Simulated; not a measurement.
# Si2FeMoPrC, a composed functional: a self-consistent calculation at fixed positions

Program: an electronic-structure code (development build), plane waves with its own PAW datasets. The cell is a crystal's, with a point defect. It was generated, and needn't be a real material.

## Input

Lengths are in Å, energies in eV and positions fractional. Keys for the starting density, mixing and convergence are left out.

```yaml
crystal:
  lattice:
    - [4.192773, -0.021205, 0.040162]
    - [-0.021205, 4.152132, -0.032446]
    - [0.051556, -0.04165, 5.464861]
  atoms:
    - { symbol: Si, position: [0.489183, 0.509438, 0.281602] }
    - { symbol: Si, position: [0.504431, 0.509881, 0.718799] }
    - { symbol: Fe, position: [0.01114, 0.482585, 0.003311] }
    - { symbol: Mo, position: [0.495165, 0.001288, 0.000822] }
    - { symbol: Pr, position: [0.004366, 0.001639, 0.499158] }
    - { symbol: C, position: [0.002472, 0.992587, 0.004408] }
kpoints:
  mp_grid: { grid: [4, 4, 4], shift: [0.5, 0.0, 0.5] }
magnetization:
  spin_polarized: false
scf:
  occupations: { method: gaussian, width: 0.2315 }
  lower_state_search: "off"
hamiltonian:
  pseudopotentials: { kind: paw }
  xc:
    exchange: { pbe: { weight: 1.0, kappa: 0.976, mu: 0.1375 } }
    correlation: pbe
basis:
  ecutwfc: 420
```

## Result

- Free energy: -17692.1184 eV per cell, -2948.6864 eV per atom (its zero depends on the PAW datasets)
- Energy extrapolated to zero smearing: -17691.9130 eV per cell
- Valence electrons: 55
- k-points at the start of the run: 32
- Spin: not polarised

Electrons near each atom are the smooth valence density's integral over a sphere (radii in Å: Si 1.40, Fe 1.40, Mo 1.40, Pr 1.40, C 1.06). The spheres may overlap, only waves up to 11 Å⁻¹ are summed, and the values aren't ionic charges.

| Atom | Electrons |
|---|---|
| Si 1 | 3.50 |
| Si 2 | 3.49 |
| Fe 3 | 15.92 |
| Mo 4 | 12.95 |
| Pr 5 | 10.40 |
| C 6 | 3.79 |

Long-wave Fourier components of the smooth valence density, as its integral over the cell times exp(-iG·r), in electrons:

| h k l | d, Å | Re | Im |
|---|---|---|---|
| 0 0 1 | 5.464 | 18.3 | -0.51 |
| 1 0 0 | 4.192 | 10.1 | -1.62 |
| 0 1 0 | 4.152 | 3.86 | -1.23 |
| 1 0 1 | 3.357 | 0.05 | -1.30 |
| 0 1 -1 | 3.330 | -6.76 | -1.35 |
| 1 0 -1 | 3.296 | 0.49 | -0.65 |
| 0 1 1 | 3.281 | -6.78 | -1.14 |
| 1 -1 0 | 2.965 | -9.08 | 1.69 |
| 1 1 0 | 2.935 | -9.27 | -0.84 |
| 0 0 2 | 2.732 | 23.0 | -0.58 |
| 1 -1 1 | 2.633 | -19.6 | 1.75 |
| 1 1 1 | 2.588 | -19.4 | -0.17 |
| 1 1 -1 | 2.583 | -19.5 | -0.51 |
| 1 -1 -1 | 2.580 | -19.3 | 1.38 |

This state isn't known to be the ground state.
